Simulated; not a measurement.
# As2Li2Be2Ru4Sb4, a composed functional: a self-consistent calculation at fixed positions

Program: an electronic-structure code (development build), plane waves with its own PAW datasets. The cell is a stack of two films. It was generated, and needn't be a real material.

## Input

Lengths are in Å, energies in eV and positions fractional. Keys for the starting density, mixing and convergence are left out.

```yaml
crystal:
  lattice:
    - [6.308389, -0.110349, -0.083596]
    - [0.064244, -3.495255, 0.06968]
    - [-0.134912, -0.193156, 10.310984]
  atoms:
    - { symbol: As, position: [0.340883, 0.062582, 0.104112] }
    - { symbol: As, position: [0.772214, 0.534242, 0.259772] }
    - { symbol: Li, position: [0.932635, 0.059802, 0.071097] }
    - { symbol: Li, position: [0.205377, 0.490801, 0.252196] }
    - { symbol: Be, position: [0.548079, 0.578338, 0.078715] }
    - { symbol: Be, position: [0.549981, 0.061126, 0.261604] }
    - { symbol: Ru, position: [0.025546, 0.075495, 0.590657] }
    - { symbol: Ru, position: [0.491917, 0.598293, 0.869899] }
    - { symbol: Ru, position: [0.080472, 0.08562, 0.876688] }
    - { symbol: Ru, position: [0.624404, 0.559301, 0.60745] }
    - { symbol: Sb, position: [0.390769, 0.081411, 0.724208] }
    - { symbol: Sb, position: [0.905648, 0.563965, 0.775317] }
    - { symbol: Sb, position: [0.740724, 0.016964, 0.41334] }
    - { symbol: Sb, position: [0.206966, 0.487671, 0.48419] }
kpoints:
  mp_grid: { grid: [3, 5, 2], shift: [0.0, 0.5, 0.5] }
magnetization:
  spin_polarized: false
scf:
  occupations: { method: cold, width: 0.0712 }
  lower_state_search: "off"
hamiltonian:
  pseudopotentials: { kind: paw }
  xc: { exchange: slater, correlation: lda }
basis:
  ecutwfc: 420
```

## Result

- Free energy: -58494.6950 eV per cell, -4178.1925 eV per atom (its zero depends on the PAW datasets)
- Energy extrapolated to zero smearing: -58494.6934 eV per cell
- Valence electrons: 164
- k-points at the start of the run: 15
- Spin: not polarised

Electrons near each atom are the smooth valence density's integral over a sphere (radii in Å: As 1.40, Li 1.40, Be 1.31, Ru 1.40, Sb 1.40). The spheres may overlap, only waves up to 11 Å⁻¹ are summed, and the values aren't ionic charges.

| Atom | Electrons |
|---|---|
| As 1 | 14.40 |
| As 2 | 14.68 |
| Li 3 | 2.95 |
| Li 4 | 3.10 |
| Be 5 | 2.36 |
| Be 6 | 2.90 |
| Ru 7 | 15.84 |
| Ru 8 | 15.47 |
| Ru 9 | 15.69 |
| Ru 10 | 15.42 |
| Sb 11 | 13.82 |
| Sb 12 | 13.89 |
| Sb 13 | 13.79 |
| Sb 14 | 13.67 |

Long-wave Fourier components of the smooth valence density, as its integral over the cell times exp(-iG·r), in electrons:

| h k l | d, Å | Re | Im |
|---|---|---|---|
| 0 0 1 | 10.302 | -15.2 | 29.1 |
| 1 0 0 | 6.303 | 0.32 | 1.04 |
| 1 0 -1 | 5.444 | -20.1 | -18.5 |
| 1 0 1 | 5.312 | 2.42 | -12.1 |
| 0 0 2 | 5.151 | -8.46 | 1.12 |
| 1 0 -2 | 4.043 | 12.7 | -22.4 |
| 1 0 2 | 3.936 | -4.90 | -7.95 |
| 0 1 0 | 3.492 | -1.21 | -5.80 |
| 0 0 3 | 3.434 | -19.8 | 5.79 |
| 0 1 1 | 3.347 | 7.61 | 0.43 |
| 0 1 -1 | 3.268 | 9.31 | 0.81 |
| 2 0 0 | 3.152 | -0.12 | 2.80 |
| 1 1 0 | 3.103 | -5.95 | -28.5 |
| 1 0 -3 | 3.051 | 3.89 | 7.48 |

This state isn't known to be the ground state.
